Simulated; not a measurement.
# Pr3Pt3Tl3, PBE: a self-consistent calculation at fixed positions

Program: an electronic-structure code (development build), plane waves with its own PAW datasets. The cell is a known structure type with other elements put in, then strained and with its atoms displaced. It was generated, and needn't be a real material.

## Input

Lengths are in Å, energies in eV and positions fractional. Keys for the starting density, mixing and convergence are left out.

```yaml
crystal:
  lattice:
    - [8.021526, -0.030589, -0.00747]
    - [-4.037254, 6.920177, 0.00111]
    - [-0.003598, -0.00146, 3.871425]
  atoms:
    - { symbol: Pr, position: [0.597104, 0.992538, 0.46794], spin: 2.0 }
    - { symbol: Pr, position: [0.42405, 0.433314, 0.518264], spin: 2.0 }
    - { symbol: Pr, position: [0.026484, 0.590516, 0.460956], spin: 2.0 }
    - { symbol: Pt, position: [0.343527, 0.677565, 0.980459] }
    - { symbol: Pt, position: [0.652203, 0.33346, 0.990685] }
    - { symbol: Tl, position: [0.262997, 0.011575, 0.96606] }
    - { symbol: Tl, position: [0.719427, 0.74102, 0.990446] }
    - { symbol: Tl, position: [0.99011, 0.258154, 0.979729] }
    - { symbol: Pt, position: [0.994156, 0.99667, 0.497327] }
kpoints:
  mp_grid: { grid: [3, 3, 5], shift: [0.5, 0.0, 0.0] }
magnetization:
  spin_polarized: true
scf:
  occupations: { method: gaussian, width: 0.2489 }
hamiltonian:
  pseudopotentials: { kind: paw }
  xc: pbe
basis:
  ecutwfc: 420
```

## Result

- Free energy: -92711.4326 eV per cell, -10301.2703 eV per atom (its zero depends on the PAW datasets)
- Energy extrapolated to zero smearing: -92711.1193 eV per cell
- Valence electrons: 132
- k-points at the start of the run: 23
- Spin: collinear
- Total spin moment of the cell: about 6.7 μB

Electrons near each atom are the smooth valence density's integral over a sphere (radii in Å: Pr 1.40, Pt 1.40, Tl 1.40). The spheres may overlap, only waves up to 11 Å⁻¹ are summed, and the values aren't ionic charges. The spin moments are the program's own, from other spheres that don't overlap.

| Atom | Electrons | Spin moment, μB |
|---|---|---|
| Pr 1 | 10.47 | 2.08 |
| Pr 2 | 10.49 | 2.07 |
| Pr 3 | 10.45 | 2.11 |
| Pt 4 | 17.06 | -0.05 |
| Pt 5 | 16.93 | -0.05 |
| Tl 6 | 11.40 | 0.00 |
| Tl 7 | 11.48 | 0.00 |
| Tl 8 | 11.42 | 0.00 |
| Pt 9 | 16.94 | -0.01 |

Long-wave Fourier components of the smooth valence density, as its integral over the cell times exp(-iG·r), in electrons:

| h k l | d, Å | Re | Im |
|---|---|---|---|
| 1 -1 0 | 6.959 | 3.43 | 4.01 |
| 1 0 0 | 6.913 | -1.71 | 0.33 |
| 0 1 0 | 6.905 | 2.89 | 1.97 |
| 2 -1 0 | 4.011 | 14.9 | 7.18 |
| 1 -2 0 | 4.006 | 24.0 | -2.84 |
| 1 1 0 | 3.979 | 22.8 | -4.21 |
| 0 0 1 | 3.871 | 16.7 | 3.15 |
| 2 -2 0 | 3.480 | 3.32 | -1.41 |
| 2 0 0 | 3.457 | 8.66 | -3.10 |
| 0 2 0 | 3.452 | 4.72 | -0.23 |
| 1 -1 -1 | 3.385 | -12.1 | -3.88 |
| 1 -1 1 | 3.381 | -11.9 | 0.85 |
| 1 0 -1 | 3.381 | -17.9 | 2.14 |
| 0 1 -1 | 3.378 | -12.9 | -1.23 |

This state isn't known to be the ground state. An open f shell has many self-consistent states, and a run often ends in a higher one.
